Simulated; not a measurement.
# Lu4Fe8O16, a composed functional +U: a self-consistent calculation at fixed positions

Program: an electronic-structure code (development build), plane waves with its own PAW datasets. The cell is disordered. It was generated, and needn't be a real material.

## Input

Lengths are in Å, energies in eV and positions fractional. Keys for the starting density, mixing and convergence are left out.

```yaml
crystal:
  lattice:
    - [7.346662, -0.648308, 1.241857]
    - [0.053376, 6.886398, 0.363968]
    - [-0.087936, -1.759906, 7.09324]
  atoms:
    - { symbol: Lu, position: [0.08298, 0.969325, 0.627376] }
    - { symbol: Lu, position: [0.798881, 0.385392, 0.232197] }
    - { symbol: Lu, position: [0.559896, 0.773703, 0.454997] }
    - { symbol: Lu, position: [0.548968, 0.221266, 0.905168] }
    - { symbol: Fe, position: [0.004602, 0.766147, 0.255597] }
    - { symbol: Fe, position: [0.73747, 0.472596, 0.642396] }
    - { symbol: Fe, position: [0.412441, 0.794558, 0.034453] }
    - { symbol: Fe, position: [0.937162, 0.998151, 0.038339] }
    - { symbol: Fe, position: [0.372348, 0.082824, 0.323687] }
    - { symbol: Fe, position: [0.718894, 0.836154, 0.808693] }
    - { symbol: Fe, position: [0.181842, 0.275968, 0.11711] }
    - { symbol: Fe, position: [0.241562, 0.608617, 0.691319] }
    - { symbol: O, position: [0.452221, 0.390025, 0.301711] }
    - { symbol: O, position: [0.982254, 0.317747, 0.642226] }
    - { symbol: O, position: [0.41048, 0.09567, 0.613593] }
    - { symbol: O, position: [0.757691, 0.049384, 0.615924] }
    - { symbol: O, position: [0.841265, 0.462615, 0.90043] }
    - { symbol: O, position: [0.652412, 0.949321, 0.173953] }
    - { symbol: O, position: [0.234982, 0.674495, 0.403387] }
    - { symbol: O, position: [0.216911, 0.931933, 0.914683] }
    - { symbol: O, position: [0.471564, 0.538283, 0.811645] }
    - { symbol: O, position: [0.950747, 0.650993, 0.78535] }
    - { symbol: O, position: [0.818035, 0.700136, 0.033823] }
    - { symbol: O, position: [0.123629, 0.31297, 0.840955] }
    - { symbol: O, position: [0.894363, 0.21649, 0.872046] }
    - { symbol: O, position: [0.064554, 0.0856, 0.319438] }
    - { symbol: O, position: [0.061598, 0.361999, 0.41259] }
    - { symbol: O, position: [0.818106, 0.082249, 0.379919] }
kpoints:
  mp_grid: { grid: [3, 3, 3], shift: [0.5, 0.5, 0.5] }
magnetization:
  spin_polarized: false
scf:
  occupations: { method: fermi_dirac, width: 0.0103 }
  lower_state_search: "off"
hamiltonian:
  pseudopotentials: { kind: paw }
  xc: { exchange: r2scan, correlation: pbe }
  hubbard:
    projectors: all-electron-ortho-atomic
    sites: [{ species: Fe, l: d, u_eff: 5.22 }]
basis:
  ecutwfc: 500
```

## Result

- Free energy: -103877.1008 eV per cell, -3709.8965 eV per atom (its zero depends on the PAW datasets)
- Energy extrapolated to zero smearing: -103877.0989 eV per cell
- Valence electrons: 324
- k-points at the start of the run: 14
- Spin: not polarised

Electrons near each atom are the smooth valence density's integral over a sphere (radii in Å: Lu 1.40, Fe 1.40, O 0.95). The spheres may overlap, only waves up to 11 Å⁻¹ are summed, and the values aren't ionic charges.

| Atom | Electrons |
|---|---|
| Lu 1 | 22.66 |
| Lu 2 | 22.73 |
| Lu 3 | 22.62 |
| Lu 4 | 22.62 |
| Fe 5 | 15.04 |
| Fe 6 | 15.23 |
| Fe 7 | 15.11 |
| Fe 8 | 15.40 |
| Fe 9 | 15.10 |
| Fe 10 | 15.35 |
| Fe 11 | 15.10 |
| Fe 12 | 14.90 |
| O 13 | 5.50 |
| O 14 | 5.46 |
| O 15 | 5.58 |
| O 16 | 5.53 |
| O 17 | 5.53 |
| O 18 | 5.53 |
| O 19 | 5.51 |
| O 20 | 5.57 |
| O 21 | 5.59 |
| O 22 | 5.59 |
| O 23 | 5.55 |
| O 24 | 5.48 |
| O 25 | 5.57 |
| O 26 | 5.58 |
| O 27 | 5.48 |
| O 28 | 5.45 |

Eigenvalues of the Hubbard occupation matrices (for one spin):

- Fe 5 3d: 0.08 0.17 0.98 0.99 0.99
- Fe 6 3d: 0.09 0.18 0.98 0.98 0.99
- Fe 7 3d: 0.09 0.17 0.99 0.99 0.99
- Fe 8 3d: 0.14 0.15 0.97 0.98 0.99
- Fe 9 3d: 0.09 0.13 0.98 0.99 0.99
- Fe 10 3d: 0.10 0.23 0.96 0.98 0.98
- Fe 11 3d: 0.10 0.13 0.97 0.98 0.99
- Fe 12 3d: 0.06 0.13 0.98 0.99 1.00

Long-wave Fourier components of the smooth valence density, as its integral over the cell times exp(-iG·r), in electrons:

| h k l | d, Å | Re | Im |
|---|---|---|---|
| 1 0 0 | 7.364 | 12.8 | 19.6 |
| 0 0 1 | 7.084 | 4.88 | 5.74 |
| 0 1 0 | 6.766 | 25.4 | 0.74 |
| 1 0 1 | 5.571 | -3.66 | 6.99 |
| 0 1 -1 | 5.404 | 12.9 | -15.9 |
| 1 -1 0 | 5.083 | 1.35 | -6.83 |
| 1 1 0 | 4.888 | 7.46 | -26.7 |
| 1 0 -1 | 4.740 | 3.41 | 12.7 |
| 1 -1 1 | 4.716 | -2.15 | -0.98 |
| 0 1 1 | 4.504 | -8.29 | -26.0 |
| 1 1 -1 | 4.069 | 11.0 | 5.84 |
| 1 1 1 | 3.979 | -18.9 | 35.9 |
| 1 -1 -1 | 3.719 | 3.94 | -12.5 |
| 2 0 0 | 3.682 | 8.76 | -4.60 |

A later search on this cell and these settings reached a lower state, so the state above isn't the ground state.
